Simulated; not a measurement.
# SrAs2Ni2O8, PBE: a self-consistent calculation at fixed positions

Program: an electronic-structure code (development build), plane waves with its own PAW datasets. The cell is a slab in vacuum. It was generated, and needn't be a real material.

## Input

Lengths are in Å, energies in eV and positions fractional. Keys for the starting density, mixing and convergence are left out.

```yaml
crystal:
  lattice:
    - [4.84367, 0.0, 0.0]
    - [-2.252069, -4.304314, 0.0]
    - [0.0, 0.0, 15.171068]
  atoms:
    - { symbol: Sr, position: [0.149818, 0.835136, 0.21715] }
    - { symbol: As, position: [0.807284, 0.198176, 0.357933] }
    - { symbol: As, position: [0.511141, 0.531665, 0.076532] }
    - { symbol: Ni, position: [0.136838, 0.804846, 0.474481] }
    - { symbol: Ni, position: [0.485574, 0.494253, 0.475184] }
    - { symbol: O, position: [0.819057, 0.128358, 0.256275] }
    - { symbol: O, position: [0.480401, 0.532434, 0.186597] }
    - { symbol: O, position: [0.477843, 0.157219, 0.405924] }
    - { symbol: O, position: [0.111298, 0.501831, 0.405982] }
    - { symbol: O, position: [0.756812, 0.796179, 0.398877] }
    - { symbol: O, position: [0.811023, 0.542253, 0.042924] }
    - { symbol: O, position: [0.116411, 0.168789, 0.036194] }
    - { symbol: O, position: [0.454982, 0.854123, 0.045238] }
kpoints:
  mp_grid: { grid: [4, 4, 1], shift: [0.5, 0.5, 0.0] }
magnetization:
  spin_polarized: false
scf:
  occupations: { method: fermi_dirac }
  lower_state_search: "off"
hamiltonian:
  pseudopotentials: { kind: paw }
  xc: pbe
basis:
  ecutwfc: 420
```

## Result

- Free energy: -29463.0847 eV per cell, -2266.3911 eV per atom (its zero depends on the PAW datasets)
- Energy extrapolated to zero smearing: -29462.8791 eV per cell
- Valence electrons: 124
- k-points at the start of the run: 8
- Spin: not polarised

Electrons near each atom are the smooth valence density's integral over a sphere (radii in Å: Sr 1.40, As 1.40, Ni 1.38, O 0.95). The spheres may overlap, only waves up to 11 Å⁻¹ are summed, and the values aren't ionic charges.

| Atom | Electrons |
|---|---|
| Sr 1 | 7.91 |
| As 2 | 16.68 |
| As 3 | 16.73 |
| Ni 4 | 17.79 |
| Ni 5 | 17.70 |
| O 6 | 5.83 |
| O 7 | 5.76 |
| O 8 | 5.81 |
| O 9 | 5.85 |
| O 10 | 5.63 |
| O 11 | 5.85 |
| O 12 | 5.30 |
| O 13 | 5.49 |

Long-wave Fourier components of the smooth valence density, as its integral over the cell times exp(-iG·r), in electrons:

| h k l | d, Å | Re | Im |
|---|---|---|---|
| 0 0 1 | 15.171 | -24.4 | -59.2 |
| 0 0 2 | 7.585 | 40.9 | 13.3 |
| 0 0 3 | 5.057 | -8.86 | -46.6 |
| 0 1 0 | 4.304 | -16.5 | 9.69 |
| 1 0 0 | 4.292 | -12.3 | -1.06 |
| 1 -1 0 | 4.150 | 9.69 | -3.27 |
| 0 1 1 | 4.141 | -4.19 | -0.41 |
| 0 1 -1 | 4.141 | -0.76 | -5.02 |
| 1 0 1 | 4.130 | -0.40 | 6.87 |
| 1 0 -1 | 4.130 | -14.2 | 1.72 |
| 1 -1 1 | 4.003 | 15.8 | 8.70 |
| 1 -1 -1 | 4.003 | 5.56 | 7.14 |
| 0 0 4 | 3.793 | 15.0 | 8.28 |
| 0 1 2 | 3.744 | -7.85 | 26.2 |

This state isn't known to be the ground state.
